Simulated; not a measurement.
# YbSbO6K2, a composed functional: a self-consistent calculation at fixed positions

Program: an electronic-structure code (development build), plane waves with its own PAW datasets. The cell is a known structure type with other elements put in, at an estimated volume. It was generated, and needn't be a real material.

## Input

Lengths are in Å, energies in eV and positions fractional. Keys for the starting density, mixing and convergence are left out.

```yaml
crystal:
  lattice:
    - [0.0, 4.214735, 4.214735]
    - [4.214735, 0.0, 4.214735]
    - [4.214735, 4.214735, 0.0]
  atoms:
    - { symbol: Yb, position: [0.5, 0.5, 0.5] }
    - { symbol: Sb, position: [0.0, 0.0, 0.0] }
    - { symbol: O, position: [0.765, 0.235, 0.235] }
    - { symbol: O, position: [0.235, 0.765, 0.235] }
    - { symbol: O, position: [0.235, 0.765, 0.765] }
    - { symbol: O, position: [0.765, 0.235, 0.765] }
    - { symbol: O, position: [0.235, 0.235, 0.765] }
    - { symbol: O, position: [0.765, 0.765, 0.235] }
    - { symbol: K, position: [0.25, 0.25, 0.25] }
    - { symbol: K, position: [0.75, 0.75, 0.75] }
kpoints:
  mp_grid: { grid: [4, 4, 4], shift: [0.0, 0.0, 0.0] }
magnetization:
  spin_polarized: false
scf:
  occupations: { method: fermi_dirac }
  lower_state_search: standard
hamiltonian:
  pseudopotentials: { kind: paw }
  xc: { exchange: r2scan, correlation: pbesol }
basis:
  ecutwfc: 500
```

## Result

- Free energy: -26840.0701 eV per cell, -2684.0070 eV per atom (its zero depends on the PAW datasets)
- Energy extrapolated to zero smearing: -26839.8474 eV per cell
- Valence electrons: 93
- k-points at the start of the run: 8
- Spin: not polarised

Electrons near each atom are the smooth valence density's integral over a sphere (radii in Å: Yb 1.40, Sb 1.40, O 0.95, K 1.40). The spheres may overlap, only waves up to 11 Å⁻¹ are summed, and the values aren't ionic charges.

| Atom | Electrons |
|---|---|
| Yb 1 | 22.05 |
| Sb 2 | 13.91 |
| O 3 | 5.67 |
| O 4 | 5.67 |
| O 5 | 5.67 |
| O 6 | 5.67 |
| O 7 | 5.67 |
| O 8 | 5.67 |
| K 9 | 7.85 |
| K 10 | 7.85 |

Long-wave Fourier components of the smooth valence density, as its integral over the cell times exp(-iG·r), in electrons:

| h k l | d, Å | Re | Im |
|---|---|---|---|
| 0 0 1 | 4.867 | -5.39 | 0.00 |
| 0 1 0 | 4.867 | -5.39 | 0.00 |
| 1 0 0 | 4.867 | -5.39 | 0.00 |
| 1 1 1 | 4.867 | -5.39 | 0.00 |
| 0 1 1 | 4.215 | 27.7 | 0.00 |
| 1 0 1 | 4.215 | 27.7 | 0.00 |
| 1 1 0 | 4.215 | 27.7 | 0.00 |
| 0 1 -1 | 2.980 | 26.2 | 0.00 |
| 1 0 -1 | 2.980 | 26.2 | 0.00 |
| 1 1 2 | 2.980 | 26.2 | 0.00 |
| 1 2 1 | 2.980 | 26.2 | 0.00 |
| 1 -1 0 | 2.980 | 26.2 | 0.00 |
| 2 1 1 | 2.980 | 26.2 | 0.00 |
| 0 1 2 | 2.542 | -7.75 | 0.00 |

This state isn't known to be the ground state.
